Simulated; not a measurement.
# Ga8Pd6Li, a composed functional: a self-consistent calculation at fixed positions

Program: an electronic-structure code (development build), plane waves with its own PAW datasets. The system is an isolated atom, molecule or cluster in a periodic box.

## Input

Lengths are in Å, energies in eV and positions fractional. Keys for the starting density, mixing and convergence are left out.

```yaml
crystal:
  lattice:
    - [11.929013, 0.0, 0.0]
    - [0.0, 11.868493, 0.0]
    - [0.0, 0.0, 12.168455]
  atoms:
    - { symbol: Ga, position: [0.557456524, 0.693647819, 0.555183728] }
    - { symbol: Ga, position: [0.529007188, 0.47082597, 0.298800338] }
    - { symbol: Pd, position: [0.58633851, 0.667994124, 0.358217033] }
    - { symbol: Ga, position: [0.304797937, 0.481470071, 0.545217231] }
    - { symbol: Pd, position: [0.351059475, 0.667943108, 0.592810583] }
    - { symbol: Ga, position: [0.387386447, 0.649463822, 0.394597692] }
    - { symbol: Pd, position: [0.3218961, 0.451536868, 0.347596443] }
    - { symbol: Ga, position: [0.599685123, 0.360044366, 0.614521821] }
    - { symbol: Pd, position: [0.66114663, 0.55430206, 0.657114448] }
    - { symbol: Ga, position: [0.695202063, 0.526734697, 0.463375101] }
    - { symbol: Pd, position: [0.63783626, 0.329594431, 0.408823453] }
    - { symbol: Ga, position: [0.46090262, 0.53303247, 0.701199662] }
    - { symbol: Pd, position: [0.39715104, 0.338271372, 0.651886947] }
    - { symbol: Li, position: [0.493619792, 0.499348486, 0.502871893] }
    - { symbol: Ga, position: [0.438775236, 0.306352181, 0.448035613] }
kpoints:
  mp_grid: { grid: [1, 1, 1], shift: [0.0, 0.0, 0.0] }
magnetization:
  spin_polarized: false
scf:
  occupations: { method: fermi_dirac, width: 0.0115 }
  lower_state_search: "off"
hamiltonian:
  pseudopotentials: { kind: paw }
  xc: { exchange: r2scan, correlation: pbesol }
basis:
  ecutwfc: 500
```

## Result

- Free energy: -72522.8131 eV per cell, -4834.8542 eV per atom (its zero depends on the PAW datasets)
- Energy extrapolated to zero smearing: -72522.8001 eV per cell
- Valence electrons: 215
- k-points at the start of the run: 1
- Spin: not polarised

Electrons near each atom are the smooth valence density's integral over a sphere (radii in Å: Ga 1.40, Pd 1.40, Li 1.40). The spheres may overlap, only waves up to 11 Å⁻¹ are summed, and the values aren't ionic charges.

| Atom | Electrons |
|---|---|
| Ga 1 | 12.13 |
| Ga 2 | 11.99 |
| Pd 3 | 17.39 |
| Ga 4 | 12.26 |
| Pd 5 | 17.41 |
| Ga 6 | 12.09 |
| Pd 7 | 17.35 |
| Ga 8 | 12.05 |
| Pd 9 | 17.42 |
| Ga 10 | 12.08 |
| Pd 11 | 17.34 |
| Ga 12 | 12.14 |
| Pd 13 | 17.38 |
| Li 14 | 3.53 |
| Ga 15 | 12.04 |

Long-wave Fourier components of the smooth valence density, as its integral over the cell times exp(-iG·r), in electrons:

| h k l | d, Å | Re | Im |
|---|---|---|---|
| 0 0 1 | 12.168 | -148 | 2.61 |
| 1 0 0 | 11.929 | -147 | -5.14 |
| 0 1 0 | 11.868 | -145 | 2.24 |
| 1 0 1 | 8.518 | 101 | 1.14 |
| 1 0 -1 | 8.518 | 95.0 | 5.11 |
| 0 1 1 | 8.496 | 94.7 | -4.81 |
| 0 1 -1 | 8.496 | 96.2 | 0.22 |
| 1 1 0 | 8.414 | 93.3 | 2.29 |
| 1 -1 0 | 8.414 | 95.3 | 5.14 |
| 1 1 1 | 6.920 | -60.0 | 0.33 |
| 1 1 -1 | 6.920 | -62.4 | -2.17 |
| 1 -1 1 | 6.920 | -48.5 | -0.19 |
| 1 -1 -1 | 6.920 | -63.3 | -6.87 |
| 0 0 2 | 6.084 | 19.2 | -0.99 |

This state isn't known to be the ground state.
